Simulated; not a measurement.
# F6CuSn, r2SCAN with spin-orbit coupling: a self-consistent calculation at fixed positions

Program: an electronic-structure code (development build), plane waves with its own PAW datasets. The cell is strained, with displaced atoms. It was generated, and needn't be a real material.

## Input

Lengths are in Å, energies in eV and positions fractional. Keys for the starting density, mixing and convergence are left out.

```yaml
crystal:
  lattice:
    - [2.453986, 4.49482, -0.043841]
    - [-2.381686, 4.453078, -0.129196]
    - [-2.329138, 1.380731, 4.57211]
  atoms:
    - { symbol: F, position: [0.450077, 0.52532, 0.268755] }
    - { symbol: F, position: [0.045579, 0.10759, 0.278821] }
    - { symbol: F, position: [0.734364, 0.809947, 0.244212] }
    - { symbol: F, position: [0.566161, 0.466492, 0.739934] }
    - { symbol: F, position: [0.970397, 0.822775, 0.744395] }
    - { symbol: F, position: [0.19761, 0.214627, 0.762314] }
    - { symbol: Cu, position: [0.495694, 0.021187, 0.486526], spin: 1, spin_axis: [0.47918, 0.87768, -0.00856] }
    - { symbol: Sn, position: [0.942466, 0.071375, 0.957606] }
kpoints:
  mp_grid: { grid: [5, 5, 4], shift: [0.5, 0.0, 0.5] }
magnetization:
  noncollinear: true
  spin_orbit: true
scf:
  occupations: { method: gaussian, width: 0.0226 }
hamiltonian:
  pseudopotentials: { kind: paw_fr }
  xc: r2scan
basis:
  ecutwfc: 500
```

## Result

- Free energy: -17514.7628 eV per cell, -2189.3453 eV per atom (its zero depends on the PAW datasets)
- Energy extrapolated to zero smearing: -17514.7628 eV per cell
- Valence electrons: 75
- k-points at the start of the run: 100
- Spin: spinor wavefunctions
- Total spin moment of the cell: about (0.5, 0.9, 0.0) μB

Electrons near each atom are the smooth valence density's integral over a sphere (radii in Å: F 0.96, Cu 1.40, Sn 1.40). The spheres may overlap, only waves up to 11 Å⁻¹ are summed, and the values aren't ionic charges. The spin moments are the program's own, under a smooth weight round each atom that overlaps its neighbours', so an atom can show some of a neighbour's spin and they needn't add up to the total.

| Atom | Electrons | Spin moment (x, y, z), μB |
|---|---|---|
| F 1 | 6.66 | 0.04, 0.06, 0.00 |
| F 2 | 6.77 | 0.01, 0.01, 0.00 |
| F 3 | 6.68 | 0.06, 0.11, 0.00 |
| F 4 | 6.88 | 0.01, 0.01, 0.00 |
| F 5 | 6.74 | 0.01, 0.01, 0.00 |
| F 6 | 6.76 | 0.02, 0.04, 0.00 |
| Cu 7 | 17.88 | 0.36, 0.67, -0.01 |
| Sn 8 | 13.27 | 0.00, 0.00, 0.00 |

Long-wave Fourier components of the smooth valence density, as its integral over the cell times exp(-iG·r), in electrons:

| h k l | d, Å | Re | Im |
|---|---|---|---|
| 0 0 1 | 4.639 | -8.16 | 1.34 |
| 1 1 0 | 4.306 | 0.25 | -0.10 |
| 1 0 0 | 4.108 | -4.91 | 3.29 |
| 0 1 1 | 3.985 | -1.36 | -3.62 |
| 1 1 1 | 3.696 | 18.4 | 0.60 |
| 0 1 0 | 3.689 | 22.6 | -4.99 |
| 1 0 -1 | 3.628 | 19.7 | -2.93 |
| 1 1 -1 | 2.799 | 22.0 | -3.90 |
| 1 0 1 | 2.717 | 23.4 | 8.48 |
| 0 1 2 | 2.623 | 23.7 | 0.77 |
| 2 1 0 | 2.557 | 8.79 | 0.01 |
| 1 2 1 | 2.517 | 4.96 | -6.82 |
| 1 -1 -1 | 2.417 | 5.31 | 5.56 |
| 0 1 -1 | 2.377 | -10.8 | 0.83 |

This state isn't known to be the ground state.
